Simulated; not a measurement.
# Dy2I3Si2, PBE +U: a self-consistent calculation at fixed positions

Program: an electronic-structure code (development build), plane waves with its own PAW datasets. The cell is a known structure type with other elements put in, at an estimated volume. It was generated, and needn't be a real material.

## Input

Lengths are in Å, energies in eV and positions fractional. Keys for the starting density, mixing and convergence are left out.

```yaml
crystal:
  lattice:
    - [0.0, 4.83535936, 0.0]
    - [6.09197817, -2.41768019, 0.0]
    - [1.52234478, 0.0, -7.75157672]
  atoms:
    - { symbol: Dy, position: [0.61966, 0.23932, 0.67774], spin: 5.0 }
    - { symbol: Dy, position: [0.38034, 0.76068, 0.32226], spin: 5.0 }
    - { symbol: I, position: [0.0, 0.0, 0.0] }
    - { symbol: I, position: [0.3057, 0.6114, 0.8659] }
    - { symbol: I, position: [0.6943, 0.3886, 0.1341] }
    - { symbol: Si, position: [0.0927, 0.1854, 0.3602] }
    - { symbol: Si, position: [0.9073, 0.8146, 0.6398] }
kpoints:
  mp_grid: { grid: [4, 3, 3], shift: [0.5, 0.5, 0.0] }
magnetization:
  spin_polarized: true
scf:
  occupations: { method: fermi_dirac }
hamiltonian:
  pseudopotentials: { kind: paw }
  xc: pbe
  hubbard:
    projectors: all-electron-ortho-atomic
    sites: [{ species: Dy, l: f, u_eff: 7.36 }]
basis:
  ecutwfc: 420
```

## Result

- Free energy: -45020.7213 eV per cell, -6431.5316 eV per atom (its zero depends on the PAW datasets)
- Energy extrapolated to zero smearing: -45020.6403 eV per cell
- Valence electrons: 99
- k-points at the start of the run: 18
- Spin: collinear
- Total spin moment of the cell: about 8.3 μB

Electrons near each atom are the smooth valence density's integral over a sphere (radii in Å: Dy 1.40, I 1.40, Si 1.40). The spheres may overlap, only waves up to 11 Å⁻¹ are summed, and the values aren't ionic charges. The spin moments are the program's own, from other spheres that don't overlap.

| Atom | Electrons | Spin moment, μB |
|---|---|---|
| Dy 1 | 17.80 | 4.03 |
| Dy 2 | 17.80 | 4.03 |
| I 3 | 15.09 | 0.00 |
| I 4 | 15.06 | 0.01 |
| I 5 | 15.06 | 0.01 |
| Si 6 | 2.83 | 0.02 |
| Si 7 | 2.83 | 0.02 |

Long-wave Fourier components of the smooth valence density, as its integral over the cell times exp(-iG·r), in electrons:

| h k l | d, Å | Re | Im |
|---|---|---|---|
| 0 0 1 | 7.752 | 15.9 | 0.00 |
| 0 1 0 | 5.978 | -3.10 | 0.00 |
| 0 1 1 | 5.248 | 9.98 | 0.00 |
| 1 0 0 | 4.483 | -15.0 | 0.00 |
| 1 -1 0 | 4.483 | -15.0 | 0.00 |
| 0 1 -1 | 4.346 | -14.6 | 0.00 |
| 1 0 1 | 4.008 | 11.7 | 0.00 |
| 1 -1 -1 | 4.008 | 11.7 | 0.00 |
| 0 0 2 | 3.876 | -9.27 | 0.00 |
| 1 0 -1 | 3.764 | 16.5 | 0.00 |
| 1 -1 1 | 3.764 | 16.5 | 0.00 |
| 0 1 2 | 3.582 | -22.0 | 0.00 |
| 1 1 0 | 3.075 | 44.2 | 0.00 |
| 1 -2 0 | 3.075 | 44.2 | 0.00 |

This state isn't known to be the ground state. An open f shell has many self-consistent states, and a run often ends in a higher one.
